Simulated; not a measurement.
# Br6Ir2, r2SCANh: a self-consistent calculation at fixed positions

Program: an electronic-structure code (development build), plane waves with its own PAW datasets. The cell is strained, with displaced atoms. It was generated, and needn't be a real material.

## Input

Lengths are in Å, energies in eV and positions fractional. Keys for the starting density, mixing and convergence are left out.

```yaml
crystal:
  lattice:
    - [6.216039, -0.005418, -0.009477]
    - [3.112741, -5.409425, -0.003364]
    - [2.014634, -0.000245, -5.957466]
  atoms:
    - { symbol: Br, position: [0.429603, 0.625178, 0.212312] }
    - { symbol: Br, position: [0.938271, 0.629602, 0.785938] }
    - { symbol: Br, position: [0.586723, 0.363389, 0.749979] }
    - { symbol: Br, position: [0.046483, 0.347852, 0.26896] }
    - { symbol: Ir, position: [0.177946, 0.627999, 0.98286] }
    - { symbol: Ir, position: [0.803063, 0.351173, 0.004014] }
    - { symbol: Br, position: [0.22851, 0.994225, 0.769016] }
    - { symbol: Br, position: [0.739754, 0.02303, 0.217758] }
kpoints:
  mp_grid: { grid: [2, 2, 2], shift: [0, 0, 0] }
magnetization:
  spin_polarized: false
scf:
  occupations: { method: fermi_dirac }
hamiltonian:
  pseudopotentials: { kind: paw }
  xc: r2scanh
basis:
  ecutwfc: 500
```

## Result

The hybrid ran on the mesh above. Its free energy and density were then corrected to a 4×4×3 mesh, by adding the change that an r2SCAN run showed between the two meshes.

- Free energy: -40651.6732 eV per cell, -5081.4592 eV per atom (its zero depends on the PAW datasets)
- Valence electrons: 76
- k-points at the start of the run: 8
- Spin: not polarised

Electrons near each atom are the smooth valence density's integral over a sphere (radii in Å: Br 1.40, Ir 1.40). The spheres may overlap, only waves up to 11 Å⁻¹ are summed, and the values aren't ionic charges.

| Atom | Electrons |
|---|---|
| Br 1 | 6.52 |
| Br 2 | 6.54 |
| Br 3 | 6.35 |
| Br 4 | 6.13 |
| Ir 5 | 16.23 |
| Ir 6 | 16.42 |
| Br 7 | 6.12 |
| Br 8 | 6.19 |

Long-wave Fourier components of the smooth valence density, as the integral over the cell of the density times exp(-iG·r), in electrons:

| h k l | d, Å | Re | Im |
|---|---|---|---|
| 0 0 1 | 5.954 | 32.8 | 1.28 |
| 0 1 0 | 5.407 | -21.4 | -2.47 |
| 1 1 0 | 5.173 | 14.9 | 0.45 |
| 1 0 0 | 5.165 | 11.6 | 1.58 |
| 1 1 1 | 4.602 | 12.5 | 2.62 |
| 1 0 1 | 4.598 | 12.9 | 2.50 |
| 0 1 -1 | 4.004 | -13.2 | 1.46 |
| 0 1 1 | 4.002 | -17.8 | -0.34 |
| 1 1 -1 | 3.452 | 11.0 | 1.49 |
| 1 0 -1 | 3.449 | 5.35 | -0.14 |
| 1 2 0 | 3.076 | -19.7 | -3.63 |
| 1 -1 0 | 3.071 | -20.2 | -0.01 |
| 2 1 1 | 3.058 | 16.6 | 4.48 |
| 0 0 2 | 2.977 | 3.81 | 1.82 |

This state isn't known to be the ground state.
